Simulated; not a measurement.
# Os4Th2, r2SCAN: a self-consistent calculation at fixed positions

Program: an electronic-structure code (development build), plane waves with its own PAW datasets. The cell matches entry 1539218 of the Crystallography Open Database, at 1.037 times its volume per atom.

## Input

Lengths are in Å, energies in eV and positions fractional. Keys for the starting density, mixing and convergence are left out.

```yaml
crystal:
  lattice:
    - [0.0, 3.898654, 3.898654]
    - [3.898654, 0.0, 3.898654]
    - [3.898654, 3.898654, 0.0]
  atoms:
    - { symbol: Os, position: [0.625, 0.625, 0.625] }
    - { symbol: Os, position: [0.125, 0.625, 0.625] }
    - { symbol: Os, position: [0.625, 0.625, 0.125] }
    - { symbol: Os, position: [0.625, 0.125, 0.625] }
    - { symbol: Th, position: [0.0, 0.0, 0.0] }
    - { symbol: Th, position: [0.25, 0.25, 0.25] }
kpoints:
  mp_grid: { grid: [4, 4, 4], shift: [0.0, 0.0, 0.0] }
magnetization:
  spin_polarized: false
scf:
  occupations: { method: fermi_dirac }
  lower_state_search: "off"
hamiltonian:
  pseudopotentials: { kind: paw }
  xc: r2scan
basis:
  ecutwfc: 500
```

## Result

- Free energy: -72081.0796 eV per cell, -12013.5133 eV per atom (its zero depends on the PAW datasets)
- Energy extrapolated to zero smearing: -72080.9916 eV per cell
- Valence electrons: 88
- k-points at the start of the run: 8
- Spin: not polarised

Electrons near each atom are the smooth valence density's integral over a sphere (radii in Å: Os 1.40, Th 1.40). The spheres may overlap, only waves up to 11 Å⁻¹ are summed, and the values aren't ionic charges.

| Atom | Electrons |
|---|---|
| Os 1 | 14.90 |
| Os 2 | 14.90 |
| Os 3 | 14.90 |
| Os 4 | 14.90 |
| Th 5 | 8.64 |
| Th 6 | 8.64 |

Long-wave Fourier components of the smooth valence density, as its integral over the cell times exp(-iG·r), in electrons:

| h k l | d, Å | Re | Im |
|---|---|---|---|
| 0 1 0 | 4.502 | -10.4 | 10.4 |
| 1 0 0 | 4.502 | -10.4 | 10.4 |
| 0 0 1 | 4.502 | -10.4 | 10.4 |
| 1 1 1 | 4.502 | -10.4 | -10.4 |
| 1 -1 0 | 2.757 | 6.09 | 0.00 |
| 0 1 -1 | 2.757 | 6.09 | 0.00 |
| 1 0 -1 | 2.757 | 6.09 | 0.00 |
| 1 2 1 | 2.757 | 6.09 | 0.00 |
| 2 1 1 | 2.757 | 6.09 | 0.00 |
| 1 1 2 | 2.757 | 6.09 | 0.00 |
| 0 2 1 | 2.351 | 11.5 | 11.5 |
| 1 1 -1 | 2.351 | 11.5 | -11.5 |
| 1 2 0 | 2.351 | 11.5 | 11.5 |
| 1 -1 1 | 2.351 | 11.5 | -11.5 |

This state isn't known to be the ground state.
